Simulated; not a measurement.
# Cu2La2Se2O2, r2SCAN +U: a self-consistent calculation at fixed positions

Program: an electronic-structure code (development build), plane waves with its own PAW datasets. The cell is strained, with displaced atoms. It was generated, and needn't be a real material.

## Input

Lengths are in Å, energies in eV and positions fractional. Keys for the starting density, mixing and convergence are left out.

```yaml
crystal:
  lattice:
    - [3.915448, 0.032413, 0.058027]
    - [0.032413, 4.059426, 0.021599]
    - [0.125518, 0.046721, 9.18479]
  atoms:
    - { symbol: Cu, position: [0.269456, 0.694288, 0.504672] }
    - { symbol: Cu, position: [0.776195, 0.229392, 0.496741] }
    - { symbol: La, position: [0.27593, 0.175732, 0.135958] }
    - { symbol: La, position: [0.728922, 0.774117, 0.855645] }
    - { symbol: Se, position: [0.29643, 0.279788, 0.649665] }
    - { symbol: Se, position: [0.750023, 0.719584, 0.312937] }
    - { symbol: O, position: [0.209411, 0.783282, 0.971753] }
    - { symbol: O, position: [0.748352, 0.316162, 0.9991] }
kpoints:
  mp_grid: { grid: [5, 5, 2], shift: [0.5, 0.5, 0.0] }
magnetization:
  spin_polarized: true
scf:
  occupations: { method: fermi_dirac }
hamiltonian:
  pseudopotentials: { kind: paw }
  xc: r2scan
  hubbard:
    projectors: all-electron-ortho-atomic
    sites: [{ species: Cu, l: d, u_eff: 6.32 }]
total_charge: 1
basis:
  ecutwfc: 500
```

## Result

- Free energy: -37906.2472 eV per cell, -4738.2809 eV per atom (its zero depends on the PAW datasets)
- Energy extrapolated to zero smearing: -37906.1828 eV per cell
- Valence electrons: 103
- k-points at the start of the run: 26
- Spin: collinear, with every site's spin moment under 0.01 μB

Electrons near each atom are the smooth valence density's integral over a sphere (radii in Å: Cu 1.40, La 1.40, Se 1.40, O 0.95). The spheres may overlap, only waves up to 11 Å⁻¹ are summed, and the values aren't ionic charges.

| Atom | Electrons |
|---|---|
| Cu 1 | 18.65 |
| Cu 2 | 18.50 |
| La 3 | 8.22 |
| La 4 | 8.32 |
| Se 5 | 15.24 |
| Se 6 | 15.02 |
| O 7 | 5.77 |
| O 8 | 5.70 |

Long-wave Fourier components of the smooth valence density, as its integral over the cell times exp(-iG·r), in electrons:

| h k l | d, Å | Re | Im |
|---|---|---|---|
| 0 0 1 | 9.182 | -27.6 | -0.19 |
| 0 0 2 | 4.591 | 28.1 | -1.65 |
| 0 1 0 | 4.059 | -5.71 | 0.06 |
| 1 0 0 | 3.914 | -3.40 | 0.67 |
| 0 1 1 | 3.726 | 18.1 | 2.75 |
| 0 1 -1 | 3.699 | -4.59 | 4.55 |
| 1 0 1 | 3.638 | 15.8 | -0.32 |
| 1 0 -1 | 3.564 | -12.5 | 4.90 |
| 0 0 3 | 3.061 | -7.38 | 9.94 |
| 0 1 2 | 3.056 | -28.3 | -5.66 |
| 0 1 -2 | 3.026 | 23.1 | -5.51 |
| 1 0 2 | 3.021 | -22.7 | -0.85 |
| 1 0 -2 | 2.938 | 27.7 | -8.13 |
| 1 1 0 | 2.840 | 9.81 | 3.04 |

This state isn't known to be the ground state.
